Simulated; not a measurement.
# SiCs2F6, PBE: a self-consistent calculation at fixed positions

Program: an electronic-structure code (development build), plane waves with its own PAW datasets. The cell is strained, with displaced atoms. It was generated, and needn't be a real material.

## Input

Lengths are in Å, energies in eV and positions fractional. Keys for the starting density, mixing and convergence are left out.

```yaml
crystal:
  lattice:
    - [0.005409, 4.505705, 4.525949]
    - [4.547156, -0.002166, 4.533525]
    - [4.534884, 4.501008, 0.010106]
  atoms:
    - { symbol: Si, position: [0.98967, 0.0005, 0.01498] }
    - { symbol: Cs, position: [0.221107, 0.266016, 0.260248] }
    - { symbol: Cs, position: [0.737709, 0.74588, 0.763924] }
    - { symbol: F, position: [0.795448, 0.232608, 0.185077] }
    - { symbol: F, position: [0.198931, 0.778141, 0.211639] }
    - { symbol: F, position: [0.213063, 0.793969, 0.779731] }
    - { symbol: F, position: [0.786873, 0.196269, 0.798334] }
    - { symbol: F, position: [0.213607, 0.225721, 0.767321] }
    - { symbol: F, position: [0.833016, 0.777502, 0.209743] }
kpoints:
  mp_grid: { grid: [4, 4, 4], shift: [0.5, 0.0, 0.0] }
magnetization:
  spin_polarized: false
scf:
  occupations: { method: gaussian, width: 0.0361 }
  lower_state_search: "off"
hamiltonian:
  pseudopotentials: { kind: paw }
  xc: pbe
basis:
  ecutwfc: 420
```

## Result

- Free energy: -16837.3429 eV per cell, -1870.8159 eV per atom (its zero depends on the PAW datasets)
- Energy extrapolated to zero smearing: -16837.3429 eV per cell
- Valence electrons: 64
- k-points at the start of the run: 32
- Spin: not polarised

Electrons near each atom are the smooth valence density's integral over a sphere (radii in Å: Si 1.40, Cs 1.40, F 0.96). The spheres may overlap, only waves up to 11 Å⁻¹ are summed, and the values aren't ionic charges.

| Atom | Electrons |
|---|---|
| Si 1 | 4.72 |
| Cs 2 | 6.70 |
| Cs 3 | 6.70 |
| F 4 | 6.70 |
| F 5 | 6.70 |
| F 6 | 6.66 |
| F 7 | 6.68 |
| F 8 | 6.65 |
| F 9 | 6.75 |

Long-wave Fourier components of the smooth valence density, as its integral over the cell times exp(-iG·r), in electrons:

| h k l | d, Å | Re | Im |
|---|---|---|---|
| 0 1 0 | 5.231 | 9.39 | 0.05 |
| 1 1 1 | 5.227 | 13.5 | -0.08 |
| 1 0 0 | 5.219 | 14.5 | -0.54 |
| 0 0 1 | 5.212 | 12.0 | 0.42 |
| 0 1 1 | 4.538 | 5.44 | 2.15 |
| 1 1 0 | 4.525 | 5.71 | 1.03 |
| 1 0 1 | 4.504 | 5.55 | -0.61 |
| 1 2 1 | 3.211 | -1.20 | 3.60 |
| 1 -1 0 | 3.199 | -1.36 | -0.56 |
| 1 0 -1 | 3.198 | -0.06 | 5.80 |
| 1 1 2 | 3.195 | -0.42 | -2.32 |
| 2 1 1 | 3.193 | 1.31 | 1.33 |
| 0 1 -1 | 3.191 | -1.63 | -2.02 |
| 0 2 1 | 2.738 | -1.50 | 0.66 |

This state isn't known to be the ground state.
